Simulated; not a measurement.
# Tb2Mn2Si2, PBE0: a self-consistent calculation at fixed positions

Program: an electronic-structure code (development build), plane waves with its own PAW datasets. The cell matches entry 1540847 of the Crystallography Open Database, at 1.014 times its volume per atom.

## Input

Lengths are in Å, energies in eV and positions fractional. Keys for the starting density, mixing and convergence are left out.

```yaml
crystal:
  lattice:
    - [4.025428, 0.0, 0.0]
    - [0.0, 4.025428, 0.0]
    - [0.0, 0.0, 7.1648]
  atoms:
    - { symbol: Tb, position: [0.0, 0.5, 0.666] }
    - { symbol: Tb, position: [0.5, 0.0, 0.334] }
    - { symbol: Mn, position: [0.0, 0.0, 0.0] }
    - { symbol: Mn, position: [0.5, 0.5, 0.0] }
    - { symbol: Si, position: [0.0, 0.5, 0.216] }
    - { symbol: Si, position: [0.5, 0.0, 0.784] }
kpoints:
  mp_grid: { grid: [3, 3, 2], shift: [0, 0, 0] }
magnetization:
  spin_polarized: false
scf:
  occupations: { method: fermi_dirac }
hamiltonian:
  pseudopotentials: { kind: paw }
  xc: pbe0
basis:
  ecutwfc: 420
```

## Result

The hybrid ran on the mesh above. Its free energy and density were then corrected to a 5×5×3 mesh, by adding the change that a PBE run showed between the two meshes.

- Free energy: -28939.7492 eV per cell, -4823.2915 eV per atom (its zero depends on the PAW datasets)
- Valence electrons: 76
- k-points at the start of the run: 6
- Spin: not polarised

Electrons near each atom are the smooth valence density's integral over a sphere (radii in Å: Tb 1.40, Mn 1.40, Si 1.40). The spheres may overlap, only waves up to 11 Å⁻¹ are summed, and the values aren't ionic charges.

| Atom | Electrons |
|---|---|
| Tb 1 | 16.69 |
| Tb 2 | 16.69 |
| Mn 3 | 14.52 |
| Mn 4 | 14.52 |
| Si 5 | 3.48 |
| Si 6 | 3.48 |

Long-wave Fourier components of the smooth valence density, as its integral over the cell times exp(-iG·r), in electrons:

| h k l | d, Å | Re | Im |
|---|---|---|---|
| 0 0 1 | 7.165 | 12.2 | 0.00 |
| 0 0 2 | 3.582 | 6.92 | 0.00 |
| 0 1 1 | 3.510 | 0.00 | -19.0 |
| 0 1 -1 | 3.510 | 0.00 | 19.0 |
| 1 0 1 | 3.510 | 0.00 | 19.0 |
| 1 0 -1 | 3.510 | 0.00 | -19.0 |
| 1 1 0 | 2.846 | -3.65 | 0.00 |
| 1 -1 0 | 2.846 | -3.65 | 0.00 |
| 0 1 2 | 2.676 | 0.00 | 18.6 |
| 0 1 -2 | 2.676 | 0.00 | -18.6 |
| 1 0 2 | 2.676 | 0.00 | -18.6 |
| 1 0 -2 | 2.676 | 0.00 | 18.6 |
| 1 1 1 | 2.645 | 29.2 | 0.00 |
| 1 1 -1 | 2.645 | 29.2 | 0.00 |

This state isn't known to be the ground state.
